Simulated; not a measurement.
# ScBr2, r2SCAN50: a self-consistent calculation at fixed positions

Program: an electronic-structure code (development build), plane waves with its own PAW datasets. The system is an isolated atom, molecule or cluster in a periodic box.

## Input

Lengths are in Å, energies in eV and positions fractional. Keys for the starting density, mixing and convergence are left out.

```yaml
crystal:
  lattice:
    - [12.688711, 0.0, 0.0]
    - [0.0, 9.724943, 0.0]
    - [0.0, 0.0, 8.513971]
  atoms:
    - { symbol: Sc, position: [0.496038138, 0.486571324, 0.5022099] }
    - { symbol: Br, position: [0.305424727, 0.601494188, 0.455186669] }
    - { symbol: Br, position: [0.694575273, 0.398505812, 0.544813331] }
kpoints:
  mp_grid: { grid: [1, 1, 1], shift: [0, 0, 0] }
magnetization:
  spin_polarized: false
scf:
  occupations: { method: gaussian, width: 0.0127 }
hamiltonian:
  pseudopotentials: { kind: paw }
  xc: r2scan50
total_charge: 1
basis:
  ecutwfc: 500
```

## Result

- Free energy: -7719.6132 eV per cell, -2573.2044 eV per atom (its zero depends on the PAW datasets)
- Valence electrons: 24
- k-points at the start of the run: 1
- Spin: not polarised

Electrons near each atom are the smooth valence density's integral over a sphere (radii in Å: Sc 1.40, Br 1.40). The spheres may overlap, only waves up to 11 Å⁻¹ are summed, and the values aren't ionic charges.

| Atom | Electrons |
|---|---|
| Sc 1 | 8.84 |
| Br 2 | 5.97 |
| Br 3 | 5.97 |

Long-wave Fourier components of the smooth valence density, as its integral over the cell times exp(-iG·r), in electrons:

| h k l | d, Å | Re | Im |
|---|---|---|---|
| 1 0 0 | 12.689 | -14.1 | -0.22 |
| 0 1 0 | 9.725 | -19.8 | -0.75 |
| 0 0 1 | 8.514 | -21.4 | 0.12 |
| 1 1 0 | 7.719 | 19.4 | 0.95 |
| 1 -1 0 | 7.719 | 5.43 | -0.49 |
| 1 0 1 | 7.070 | 9.75 | 0.09 |
| 1 0 -1 | 7.070 | 16.1 | 0.33 |
| 0 1 1 | 6.406 | 19.6 | 0.60 |
| 0 1 -1 | 6.406 | 15.8 | 0.82 |
| 2 0 0 | 6.344 | -0.46 | 0.39 |
| 1 1 1 | 5.718 | -15.7 | -0.79 |
| 1 1 -1 | 5.718 | -19.0 | -1.02 |
| 1 -1 1 | 5.718 | -2.43 | 0.57 |
| 1 -1 -1 | 5.718 | -8.49 | 0.36 |

This state isn't known to be the ground state.
